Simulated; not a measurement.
# I2O6B2, r2SCAN: a self-consistent calculation at fixed positions

Program: an electronic-structure code (development build), plane waves with its own PAW datasets. The cell is a known structure type with other elements put in, at an estimated volume. It was generated, and needn't be a real material.

## Input

Lengths are in Å, energies in eV and positions fractional. Keys for the starting density, mixing and convergence are left out.

```yaml
crystal:
  lattice:
    - [2.762624, 4.784999, 0.0]
    - [-2.762624, 4.784999, 0.0]
    - [-2.762624, 1.594996, 6.074591]
  atoms:
    - { symbol: I, position: [0.0, 0.0, 0.0] }
    - { symbol: I, position: [0.5, 0.0, 0.5] }
    - { symbol: O, position: [0.9713, 0.7787, 0.75] }
    - { symbol: O, position: [0.25, 0.2213, 0.75] }
    - { symbol: O, position: [0.5287, 0.5, 0.75] }
    - { symbol: O, position: [0.0287, 0.2213, 0.25] }
    - { symbol: O, position: [0.75, 0.7787, 0.25] }
    - { symbol: O, position: [0.4713, 0.5, 0.25] }
    - { symbol: B, position: [0.25, 0.5, 0.75] }
    - { symbol: B, position: [0.75, 0.5, 0.25] }
kpoints:
  mp_grid: { grid: [4, 4, 3], shift: [0.0, 0.5, 0.5] }
magnetization:
  spin_polarized: false
scf:
  occupations: { method: fermi_dirac }
  lower_state_search: "off"
hamiltonian:
  pseudopotentials: { kind: paw }
  xc: r2scan
basis:
  ecutwfc: 500
```

## Result

- Free energy: -18769.8851 eV per cell, -1876.9885 eV per atom (its zero depends on the PAW datasets)
- Energy extrapolated to zero smearing: -18769.8088 eV per cell
- Valence electrons: 76
- k-points at the start of the run: 16
- Spin: not polarised

Electrons near each atom are the smooth valence density's integral over a sphere (radii in Å: I 1.40, O 0.95, B 1.15). The spheres may overlap, only waves up to 11 Å⁻¹ are summed, and the values aren't ionic charges.

| Atom | Electrons |
|---|---|
| I 1 | 14.61 |
| I 2 | 14.61 |
| O 3 | 5.58 |
| O 4 | 5.58 |
| O 5 | 5.58 |
| O 6 | 5.58 |
| O 7 | 5.58 |
| O 8 | 5.58 |
| B 9 | 3.57 |
| B 10 | 3.57 |

Long-wave Fourier components of the smooth valence density, as its integral over the cell times exp(-iG·r), in electrons:

| h k l | d, Å | Re | Im |
|---|---|---|---|
| 1 1 1 | 4.236 | 14.8 | 0.00 |
| 0 1 0 | 4.236 | 14.8 | 0.00 |
| 1 0 -1 | 4.236 | 14.8 | 0.00 |
| 1 1 -1 | 3.300 | 29.8 | 0.00 |
| 0 1 2 | 3.300 | 29.8 | 0.00 |
| 1 0 1 | 3.300 | 29.8 | 0.00 |
| 0 0 2 | 3.037 | -8.92 | 0.00 |
| 1 2 1 | 2.763 | 9.33 | 0.00 |
| 1 -1 -1 | 2.763 | 9.33 | 0.00 |
| 2 1 0 | 2.763 | 9.33 | 0.00 |
| 1 2 0 | 2.515 | -17.9 | 0.00 |
| 1 2 2 | 2.515 | 17.9 | 0.00 |
| 2 1 1 | 2.515 | -17.9 | 0.00 |
| 2 1 -1 | 2.515 | 17.9 | 0.00 |

This state isn't known to be the ground state.
